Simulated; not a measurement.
# FeAlF5, PBE +U: a self-consistent calculation at fixed positions

Program: an electronic-structure code (development build), plane waves with its own PAW datasets. The cell is strained, with displaced atoms. It was generated, and needn't be a real material.

## Input

Lengths are in Å, energies in eV and positions fractional. Keys for the starting density, mixing and convergence are left out.

```yaml
crystal:
  lattice:
    - [0.003486, 0.007643, 3.605535]
    - [3.775621, -3.117022, 1.799743]
    - [3.768985, 3.113249, -1.792464]
  atoms:
    - { symbol: Fe, position: [0.991872, 0.010191, 0.007938] }
    - { symbol: Al, position: [0.980679, 0.508449, 0.486084] }
    - { symbol: F, position: [0.991218, 0.732824, 0.745004] }
    - { symbol: F, position: [0.987694, 0.236991, 0.261954] }
    - { symbol: F, position: [0.488998, 0.509168, 0.480343] }
    - { symbol: F, position: [0.703301, 0.791176, 0.197444] }
    - { symbol: F, position: [0.304802, 0.210791, 0.793201] }
kpoints:
  mp_grid: { grid: [6, 4, 4], shift: [0.5, 0.5, 0.0] }
magnetization:
  spin_polarized: true
scf:
  occupations: { method: fermi_dirac }
hamiltonian:
  pseudopotentials: { kind: paw }
  xc: pbe
  hubbard:
    projectors: all-electron-ortho-atomic
    sites: [{ species: Fe, l: d, u_eff: 4.39 }]
basis:
  ecutwfc: 420
```

## Result

- Free energy: -9064.8423 eV per cell, -1294.9775 eV per atom (its zero depends on the PAW datasets)
- Energy extrapolated to zero smearing: -9064.8423 eV per cell
- Valence electrons: 54
- k-points at the start of the run: 48
- Spin: collinear
- Total spin moment of the cell: about 4.0 μB

Electrons near each atom are the smooth valence density's integral over a sphere (radii in Å: Fe 1.40, Al 1.40, F 0.96). The spheres may overlap, only waves up to 11 Å⁻¹ are summed, and the values aren't ionic charges. The spin moments are the program's own, from other spheres that don't overlap.

| Atom | Electrons | Spin moment, μB |
|---|---|---|
| Fe 1 | 15.38 | 3.25 |
| Al 2 | 4.33 | 0.00 |
| F 3 | 6.77 | 0.02 |
| F 4 | 6.81 | 0.05 |
| F 5 | 6.83 | 0.00 |
| F 6 | 6.78 | 0.03 |
| F 7 | 6.75 | 0.04 |

Eigenvalues of the Hubbard occupation matrices (spin up; spin down):

- Fe 1 3d: 0.99 1.00 1.00 1.00 1.00; 0.03 0.04 0.04 0.10 0.99

Long-wave Fourier components of the smooth valence density, as its integral over the cell times exp(-iG·r), in electrons:

| h k l | d, Å | Re | Im |
|---|---|---|---|
| 0 1 0 | 4.810 | 8.79 | -0.44 |
| 0 0 1 | 4.805 | 8.93 | -1.40 |
| 0 1 1 | 3.772 | 19.2 | -1.63 |
| 1 1 0 | 3.256 | 5.48 | 0.24 |
| 1 0 -1 | 3.251 | 4.69 | 1.40 |
| 1 0 0 | 3.127 | 14.0 | 1.09 |
| 0 1 -1 | 3.119 | 18.9 | 0.40 |
| 1 1 -1 | 3.116 | 14.7 | 3.26 |
| 1 1 1 | 2.409 | -7.61 | -2.58 |
| 1 -1 -1 | 2.406 | -6.96 | 1.85 |
| 0 2 0 | 2.405 | -3.12 | -3.54 |
| 1 2 0 | 2.405 | -5.79 | -2.91 |
| 0 0 2 | 2.402 | -2.82 | 0.14 |
| 1 0 -2 | 2.400 | -6.85 | 1.54 |

This state isn't known to be the ground state.
